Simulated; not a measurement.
# Ba2Re2O8, a composed functional: a self-consistent calculation at fixed positions

Program: an electronic-structure code (development build), plane waves with its own PAW datasets. The cell is a known structure type with other elements put in, at an estimated volume. It was generated, and needn't be a real material.

## Input

Lengths are in Å, energies in eV and positions fractional. Keys for the starting density, mixing and convergence are left out.

```yaml
crystal:
  lattice:
    - [0.0, 5.62613071, 0.0]
    - [5.62613071, 0.0, 0.0]
    - [2.81306536, 2.81306536, -6.46205871]
  atoms:
    - { symbol: Ba, position: [0.875, 0.625, 0.75] }
    - { symbol: Ba, position: [0.125, 0.375, 0.25] }
    - { symbol: Re, position: [0.375, 0.125, 0.75] }
    - { symbol: Re, position: [0.625, 0.875, 0.25] }
    - { symbol: O, position: [0.18532, 0.27827, 0.90008] }
    - { symbol: O, position: [0.77827, 0.9146, 0.40008] }
    - { symbol: O, position: [0.4146, 0.82165, 0.90008] }
    - { symbol: O, position: [0.32165, 0.68532, 0.40008] }
    - { symbol: O, position: [0.81468, 0.72173, 0.09992] }
    - { symbol: O, position: [0.22173, 0.0854, 0.59992] }
    - { symbol: O, position: [0.5854, 0.17835, 0.09992] }
    - { symbol: O, position: [0.67835, 0.31468, 0.59992] }
kpoints:
  mp_grid: { grid: [4, 4, 3], shift: [0.0, 0.0, 0.0] }
magnetization:
  spin_polarized: false
scf:
  occupations: { method: cold, width: 0.0191 }
  lower_state_search: "off"
hamiltonian:
  pseudopotentials: { kind: paw }
  xc: { exchange: { rpbe: 0.55, b88: 0.45 }, correlation: pbe }
basis:
  ecutwfc: 420
```

## Result

- Free energy: -38272.2998 eV per cell, -3189.3583 eV per atom (its zero depends on the PAW datasets)
- Energy extrapolated to zero smearing: -38272.2996 eV per cell
- Valence electrons: 98
- k-points at the start of the run: 26
- Spin: not polarised

Electrons near each atom are the smooth valence density's integral over a sphere (radii in Å: Ba 1.40, Re 1.40, O 0.95). The spheres may overlap, only waves up to 11 Å⁻¹ are summed, and the values aren't ionic charges.

| Atom | Electrons |
|---|---|
| Ba 1 | 7.35 |
| Ba 2 | 7.35 |
| Re 3 | 15.77 |
| Re 4 | 15.77 |
| O 5 | 5.81 |
| O 6 | 5.81 |
| O 7 | 5.81 |
| O 8 | 5.81 |
| O 9 | 5.81 |
| O 10 | 5.81 |
| O 11 | 5.81 |
| O 12 | 5.81 |

Long-wave Fourier components of the smooth valence density, as its integral over the cell times exp(-iG·r), in electrons:

| h k l | d, Å | Re | Im |
|---|---|---|---|
| 0 1 0 | 5.159 | 15.2 | 0.00 |
| 0 1 1 | 5.159 | 15.2 | 0.00 |
| 1 0 0 | 5.159 | -15.2 | 0.00 |
| 1 0 1 | 5.159 | 15.2 | 0.00 |
| 0 1 2 | 3.421 | -17.0 | 0.00 |
| 0 1 -1 | 3.421 | -17.0 | 0.00 |
| 1 0 2 | 3.421 | 17.0 | 0.00 |
| 1 0 -1 | 3.421 | -17.0 | 0.00 |
| 1 1 2 | 3.388 | 28.7 | 0.00 |
| 1 1 0 | 3.388 | -28.7 | 0.00 |
| 1 -1 1 | 3.388 | 28.7 | 0.00 |
| 1 -1 -1 | 3.388 | -28.7 | 0.00 |
| 0 0 2 | 3.231 | -13.4 | 0.00 |
| 0 2 1 | 2.813 | 6.81 | 0.00 |

This state isn't known to be the ground state.
